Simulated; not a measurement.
# OC2NH, r2SCAN: a self-consistent calculation at fixed positions

Program: an electronic-structure code (development build), plane waves with its own PAW datasets. The system is an isolated atom, molecule or cluster in a periodic box.

## Input

Lengths are in Å, energies in eV and positions fractional. Keys for the starting density, mixing and convergence are left out.

```yaml
crystal:
  lattice:
    - [10.332377, 0.0, 0.0]
    - [0.0, 11.345125, 0.0]
    - [0.0, 0.0, 13.257461]
  atoms:
    - { symbol: O, position: [0.486580361, 0.431500787, 0.502421327] }
    - { symbol: C, position: [0.476020507, 0.507911336, 0.417711891] }
    - { symbol: "N", position: [0.472606891, 0.568499213, 0.348227844] }
    - { symbol: C, position: [0.521252407, 0.500789901, 0.587014392], spin: 2.0 }
    - { symbol: H, position: [0.527393109, 0.444650457, 0.651772156] }
kpoints:
  mp_grid: { grid: [1, 1, 1], shift: [0.0, 0.0, 0.0] }
magnetization:
  spin_polarized: true
scf:
  occupations: { method: gaussian, width: 0.03 }
hamiltonian:
  pseudopotentials: { kind: paw }
  xc: r2scan
basis:
  ecutwfc: 500
```

## Result

- Free energy: -1465.6235 eV per cell, -293.1247 eV per atom (its zero depends on the PAW datasets)
- Energy extrapolated to zero smearing: -1465.6235 eV per cell
- Valence electrons: 20
- k-points at the start of the run: 1
- Spin: collinear, with every site's spin moment under 0.01 μB

Electrons near each atom are the smooth valence density's integral over a sphere (radii in Å: O 0.95, C 1.06, N 1.02, H 0.66). The spheres may overlap, only waves up to 11 Å⁻¹ are summed, and the values aren't ionic charges.

| Atom | Electrons |
|---|---|
| O 1 | 5.86 |
| C 2 | 4.94 |
| N 3 | 5.27 |
| C 4 | 3.99 |
| H 5 | 0.91 |

Long-wave Fourier components of the smooth valence density, as its integral over the cell times exp(-iG·r), in electrons:

| h k l | d, Å | Re | Im |
|---|---|---|---|
| 0 0 1 | 13.258 | -15.9 | -3.19 |
| 0 1 0 | 11.345 | -18.2 | -0.31 |
| 1 0 0 | 10.332 | -19.0 | -1.23 |
| 0 1 1 | 8.620 | 16.5 | 3.91 |
| 0 1 -1 | 8.620 | 12.5 | -1.62 |
| 1 0 1 | 8.150 | 13.8 | 3.91 |
| 1 0 -1 | 8.150 | 16.5 | -2.10 |
| 1 1 0 | 7.639 | 17.5 | 1.44 |
| 1 -1 0 | 7.639 | 17.1 | 0.72 |
| 0 0 2 | 6.629 | 7.05 | 3.23 |
| 1 1 1 | 6.619 | -14.5 | -4.82 |
| 1 1 -1 | 6.619 | -13.1 | 0.94 |
| 1 -1 1 | 6.619 | -10.7 | -1.99 |
| 1 -1 -1 | 6.619 | -16.9 | 2.66 |

This state isn't known to be the ground state.
